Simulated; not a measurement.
# ReC6Rb2, r2SCAN: a self-consistent calculation at fixed positions

Program: an electronic-structure code (development build), plane waves with its own PAW datasets. The cell is a known structure type with other elements put in, at an estimated volume. It was generated, and needn't be a real material.

## Input

Lengths are in Å, energies in eV and positions fractional. Keys for the starting density, mixing and convergence are left out.

```yaml
crystal:
  lattice:
    - [2.845374, 4.928329, 0.0]
    - [-2.845374, 4.928329, 0.0]
    - [0.0, 0.0, 4.480066]
  atoms:
    - { symbol: Re, position: [0.0, 0.0, 0.0] }
    - { symbol: C, position: [0.3151, 0.8425, 0.2231] }
    - { symbol: C, position: [0.8424, 0.3151, 0.2231] }
    - { symbol: C, position: [0.8425, 0.8424, 0.2231] }
    - { symbol: C, position: [0.1576, 0.1575, 0.7769] }
    - { symbol: C, position: [0.1575, 0.6849, 0.7769] }
    - { symbol: C, position: [0.6849, 0.1576, 0.7769] }
    - { symbol: Rb, position: [0.3333, 0.3334, 0.2971] }
    - { symbol: Rb, position: [0.6667, 0.6666, 0.7029] }
kpoints:
  mp_grid: { grid: [4, 4, 4], shift: [0.0, 0.0, 0.5] }
magnetization:
  spin_polarized: false
scf:
  occupations: { method: fermi_dirac }
  lower_state_search: "off"
hamiltonian:
  pseudopotentials: { kind: paw }
  xc: r2scan
total_charge: 1
basis:
  ecutwfc: 500
```

## Result

- Free energy: -18928.3675 eV per cell, -2103.1519 eV per atom (its zero depends on the PAW datasets)
- Energy extrapolated to zero smearing: -18928.3139 eV per cell
- Valence electrons: 56
- k-points at the start of the run: 20
- Spin: not polarised

Electrons near each atom are the smooth valence density's integral over a sphere (radii in Å: Re 1.40, C 1.06, Rb 1.40). The spheres may overlap, only waves up to 11 Å⁻¹ are summed, and the values aren't ionic charges.

| Atom | Electrons |
|---|---|
| Re 1 | 15.81 |
| C 2 | 3.47 |
| C 3 | 3.47 |
| C 4 | 3.47 |
| C 5 | 3.47 |
| C 6 | 3.47 |
| C 7 | 3.47 |
| Rb 8 | 7.59 |
| Rb 9 | 7.59 |

Long-wave Fourier components of the smooth valence density, as its integral over the cell times exp(-iG·r), in electrons:

| h k l | d, Å | Re | Im |
|---|---|---|---|
| 0 1 0 | 4.928 | 9.57 | 0.00 |
| 1 1 0 | 4.928 | 9.58 | 0.00 |
| 1 0 0 | 4.928 | 9.58 | 0.00 |
| 0 0 1 | 4.480 | 10.5 | 0.00 |
| 0 1 1 | 3.315 | 6.94 | 0.00 |
| 0 1 -1 | 3.315 | 15.1 | 0.00 |
| 1 1 1 | 3.315 | 15.1 | 0.00 |
| 1 1 -1 | 3.315 | 6.93 | 0.00 |
| 1 0 1 | 3.315 | 6.93 | 0.00 |
| 1 0 -1 | 3.315 | 15.1 | 0.00 |
| 1 2 0 | 2.845 | 11.6 | -0.01 |
| 1 -1 0 | 2.845 | 11.6 | -0.01 |
| 2 1 0 | 2.845 | 11.6 | 0.01 |
| 0 2 0 | 2.464 | -1.59 | 0.00 |

This state isn't known to be the ground state.
